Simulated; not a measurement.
# Cs2F6Os, r2SCAN: a self-consistent calculation at fixed positions

Program: an electronic-structure code (development build), plane waves with its own PAW datasets. The cell is disordered. It was generated, and needn't be a real material.

## Input

Lengths are in Å, energies in eV and positions fractional. Keys for the starting density, mixing and convergence are left out.

```yaml
crystal:
  lattice:
    - [6.318978, -0.310055, -0.117436]
    - [-0.728852, 5.86258, -0.055315]
    - [0.186124, 0.413541, 5.338199]
  atoms:
    - { symbol: Cs, position: [0.069102, 0.265743, 0.110865] }
    - { symbol: Cs, position: [0.596676, 0.407119, 0.612417] }
    - { symbol: F, position: [0.853257, 0.93135, 0.647918] }
    - { symbol: F, position: [0.516201, 0.598643, 0.100187] }
    - { symbol: F, position: [0.880938, 0.80418, 0.345327] }
    - { symbol: F, position: [0.350361, 0.934277, 0.559763] }
    - { symbol: F, position: [0.258554, 0.659781, 0.405986] }
    - { symbol: F, position: [0.231303, 0.704027, 0.805662] }
    - { symbol: Os, position: [0.524084, 0.988546, 0.161418] }
kpoints:
  mp_grid: { grid: [3, 3, 4], shift: [0.0, 0.5, 0.5] }
magnetization:
  spin_polarized: false
scf:
  occupations: { method: fermi_dirac }
  lower_state_search: "off"
hamiltonian:
  pseudopotentials: { kind: paw }
  xc: r2scan
basis:
  ecutwfc: 500
```

## Result

- Free energy: -27613.8745 eV per cell, -3068.2083 eV per atom (its zero depends on the PAW datasets)
- Energy extrapolated to zero smearing: -27613.6564 eV per cell
- Valence electrons: 76
- k-points at the start of the run: 18
- Spin: not polarised

Electrons near each atom are the smooth valence density's integral over a sphere (radii in Å: Cs 1.40, F 0.96, Os 1.40). The spheres may overlap, only waves up to 11 Å⁻¹ are summed, and the values aren't ionic charges.

| Atom | Electrons |
|---|---|
| Cs 1 | 6.66 |
| Cs 2 | 6.67 |
| F 3 | 6.52 |
| F 4 | 6.61 |
| F 5 | 6.51 |
| F 6 | 6.54 |
| F 7 | 6.56 |
| F 8 | 6.53 |
| Os 9 | 13.97 |

Long-wave Fourier components of the smooth valence density, as its integral over the cell times exp(-iG·r), in electrons:

| h k l | d, Å | Re | Im |
|---|---|---|---|
| 1 0 0 | 6.232 | -14.0 | -5.13 |
| 0 1 0 | 5.808 | 10.7 | 18.8 |
| 0 0 1 | 5.345 | -4.73 | -9.96 |
| 1 -1 0 | 4.670 | -8.14 | 7.60 |
| 1 0 1 | 4.106 | -3.06 | 6.71 |
| 0 1 1 | 4.069 | -2.43 | -11.4 |
| 1 0 -1 | 4.011 | -7.90 | -6.42 |
| 1 1 0 | 3.924 | 4.42 | 4.02 |
| 0 1 -1 | 3.809 | -4.03 | -3.93 |
| 1 -1 -1 | 3.580 | -6.77 | 8.58 |
| 1 -1 1 | 3.457 | 5.33 | 9.94 |
| 1 1 1 | 3.257 | -8.38 | 6.08 |
| 2 0 0 | 3.116 | 3.93 | 5.95 |
| 1 1 -1 | 3.077 | -3.59 | -19.9 |

This state isn't known to be the ground state.
